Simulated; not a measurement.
# Ca8N4H4, r2SCAN: a self-consistent calculation at fixed positions

Program: an electronic-structure code (development build), plane waves with its own PAW datasets. The cell is a crystal's, with a point defect. It was generated, and needn't be a real material. It carries a charge of +1 e.

## Input

Lengths are in Å, energies in eV and positions fractional. Keys for the starting density, mixing and convergence are left out.

```yaml
crystal:
  lattice:
    - [0.129268, 5.222097, 4.983904]
    - [5.251095, 0.062552, 5.050621]
    - [5.29595, 5.333668, 0.017697]
  atoms:
    - { symbol: Ca, position: [0.238946, 0.213542, 0.26124] }
    - { symbol: Ca, position: [0.210878, 0.784724, 0.726504] }
    - { symbol: Ca, position: [0.236449, 0.249274, 0.779575] }
    - { symbol: Ca, position: [0.723005, 0.194347, 0.78353] }
    - { symbol: Ca, position: [0.768307, 0.210362, 0.284096] }
    - { symbol: Ca, position: [0.817315, 0.771086, 0.709434] }
    - { symbol: Ca, position: [0.254196, 0.79608, 0.218005] }
    - { symbol: Ca, position: [0.763971, 0.735284, 0.187603] }
    - { symbol: "N", position: [0.984789, 0.007173, 0.002269] }
    - { symbol: "N", position: [0.513303, 0.98969, 0.008449] }
    - { symbol: "N", position: [0.994712, 0.000253, 0.500577] }
    - { symbol: H, position: [0.016903, 0.484304, 0.98203] }
    - { symbol: "N", position: [0.497687, 0.486035, 0.485746] }
    - { symbol: H, position: [0.978348, 0.513291, 0.533028] }
    - { symbol: H, position: [0.494805, 0.466016, 0.022044] }
    - { symbol: H, position: [0.485228, 0.976779, 0.533757] }
kpoints:
  mp_grid: { grid: [3, 3, 3], shift: [0.5, 0.5, 0.5] }
magnetization:
  spin_polarized: false
scf:
  occupations: { method: cold, width: 0.0256 }
  lower_state_search: "off"
hamiltonian:
  pseudopotentials: { kind: paw }
  xc: r2scan
total_charge: 1
basis:
  ecutwfc: 500
```

## Result

- Free energy: -16193.8927 eV per cell, -1012.1183 eV per atom (its zero depends on the PAW datasets)
- Energy extrapolated to zero smearing: -16193.8933 eV per cell
- Valence electrons: 103
- k-points at the start of the run: 14
- Spin: not polarised

Electrons near each atom are the smooth valence density's integral over a sphere (radii in Å: Ca 1.40, N 1.02, H 0.66). The spheres may overlap, only waves up to 11 Å⁻¹ are summed, and the values aren't ionic charges.

| Atom | Electrons |
|---|---|
| Ca 1 | 8.48 |
| Ca 2 | 8.49 |
| Ca 3 | 8.45 |
| Ca 4 | 8.71 |
| Ca 5 | 8.51 |
| Ca 6 | 8.72 |
| Ca 7 | 8.54 |
| Ca 8 | 8.53 |
| N 9 | 4.63 |
| N 10 | 4.84 |
| N 11 | 4.92 |
| H 12 | 0.66 |
| N 13 | 4.55 |
| H 14 | 0.61 |
| H 15 | 0.60 |
| H 16 | 0.62 |

Long-wave Fourier components of the smooth valence density, as the integral over the cell of the density times exp(-iG·r), in electrons:

| h k l | d, Å | Re | Im |
|---|---|---|---|
| 1 1 1 | 6.026 | -21.4 | -1.57 |
| 0 0 1 | 5.997 | 2.45 | 0.01 |
| 0 1 0 | 5.936 | 19.1 | -0.09 |
| 1 0 0 | 5.832 | 6.55 | 0.31 |
| 1 0 1 | 5.244 | -1.44 | 3.80 |
| 0 1 1 | 5.206 | 6.72 | 0.81 |
| 1 1 0 | 5.008 | 7.76 | 4.68 |
| 1 1 2 | 3.758 | 4.88 | 4.38 |
| 0 1 -1 | 3.640 | 6.77 | 0.19 |
| 1 2 1 | 3.640 | -2.61 | -0.42 |
| 1 -1 0 | 3.635 | 7.43 | -3.77 |
| 2 1 1 | 3.604 | 4.70 | -4.76 |
| 1 0 -1 | 3.579 | -1.33 | -2.51 |
| 1 0 2 | 3.179 | -3.12 | 1.56 |

This state isn't known to be the ground state.
